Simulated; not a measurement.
# Mg2Cr4O8, PBEsol: a self-consistent calculation at fixed positions

Program: an electronic-structure code (development build), plane waves with its own PAW datasets. The cell is strained, with displaced atoms. It was generated, and needn't be a real material.

## Input

Lengths are in Å, energies in eV and positions fractional. Keys for the starting density, mixing and convergence are left out.

```yaml
crystal:
  lattice:
    - [0.005538, 4.135305, 4.124006]
    - [4.127099, 0.004416, 4.125128]
    - [4.124757, 4.134086, 0.006758]
  atoms:
    - { symbol: Mg, position: [0.353845, 0.344767, 0.378203] }
    - { symbol: Mg, position: [0.629162, 0.621455, 0.609593] }
    - { symbol: Cr, position: [0.015531, 0.027717, 0.997403] }
    - { symbol: Cr, position: [0.525623, 0.992754, 0.023488] }
    - { symbol: Cr, position: [0.97774, 0.997129, 0.513264] }
    - { symbol: Cr, position: [0.969253, 0.498583, 0.055741] }
    - { symbol: O, position: [0.249032, 0.246912, 0.173777] }
    - { symbol: O, position: [0.214124, 0.782179, 0.759722] }
    - { symbol: O, position: [0.200875, 0.240864, 0.803784] }
    - { symbol: O, position: [0.747534, 0.21012, 0.770949] }
    - { symbol: O, position: [0.770842, 0.238146, 0.232182] }
    - { symbol: O, position: [0.723805, 0.793694, 0.778915] }
    - { symbol: O, position: [0.265342, 0.765248, 0.224131] }
    - { symbol: O, position: [0.774401, 0.796109, 0.205503] }
kpoints:
  mp_grid: { grid: [4, 4, 4], shift: [0.5, 0.0, 0.5] }
magnetization:
  spin_polarized: false
scf:
  occupations: { method: fermi_dirac }
  lower_state_search: "off"
hamiltonian:
  pseudopotentials: { kind: paw }
  xc: pbesol
basis:
  ecutwfc: 420
```

## Result

- Free energy: -21711.5195 eV per cell, -1550.8228 eV per atom (its zero depends on the PAW datasets)
- Energy extrapolated to zero smearing: -21711.2842 eV per cell
- Valence electrons: 124
- k-points at the start of the run: 32
- Spin: not polarised

Electrons near each atom are the smooth valence density's integral over a sphere (radii in Å: Mg 1.40, Cr 1.40, O 0.95). The spheres may overlap, only waves up to 11 Å⁻¹ are summed, and the values aren't ionic charges.

| Atom | Electrons |
|---|---|
| Mg 1 | 9.61 |
| Mg 2 | 9.69 |
| Cr 3 | 15.30 |
| Cr 4 | 15.43 |
| Cr 5 | 14.11 |
| Cr 6 | 14.62 |
| O 7 | 5.90 |
| O 8 | 5.70 |
| O 9 | 5.84 |
| O 10 | 5.80 |
| O 11 | 5.80 |
| O 12 | 5.75 |
| O 13 | 5.68 |
| O 14 | 5.86 |

Long-wave Fourier components of the smooth valence density, as its integral over the cell times exp(-iG·r), in electrons:

| h k l | d, Å | Re | Im |
|---|---|---|---|
| 1 1 1 | 4.770 | -13.9 | 2.90 |
| 0 1 0 | 4.763 | 19.0 | -2.78 |
| 1 0 0 | 4.762 | 15.1 | 4.21 |
| 0 0 1 | 4.760 | 19.1 | -4.53 |
| 1 0 1 | 4.133 | 0.55 | -0.78 |
| 0 1 1 | 4.123 | 1.16 | 1.20 |
| 1 1 0 | 4.121 | -2.06 | -1.59 |
| 2 1 1 | 2.920 | -14.7 | -10.9 |
| 1 1 2 | 2.920 | -14.5 | 2.48 |
| 1 -1 0 | 2.918 | 14.1 | 4.94 |
| 1 2 1 | 2.918 | -14.7 | -5.07 |
| 0 1 -1 | 2.916 | 15.0 | -6.20 |
| 1 0 -1 | 2.912 | 13.2 | 0.02 |
| 2 1 2 | 2.493 | 26.8 | 0.19 |

This state isn't known to be the ground state.
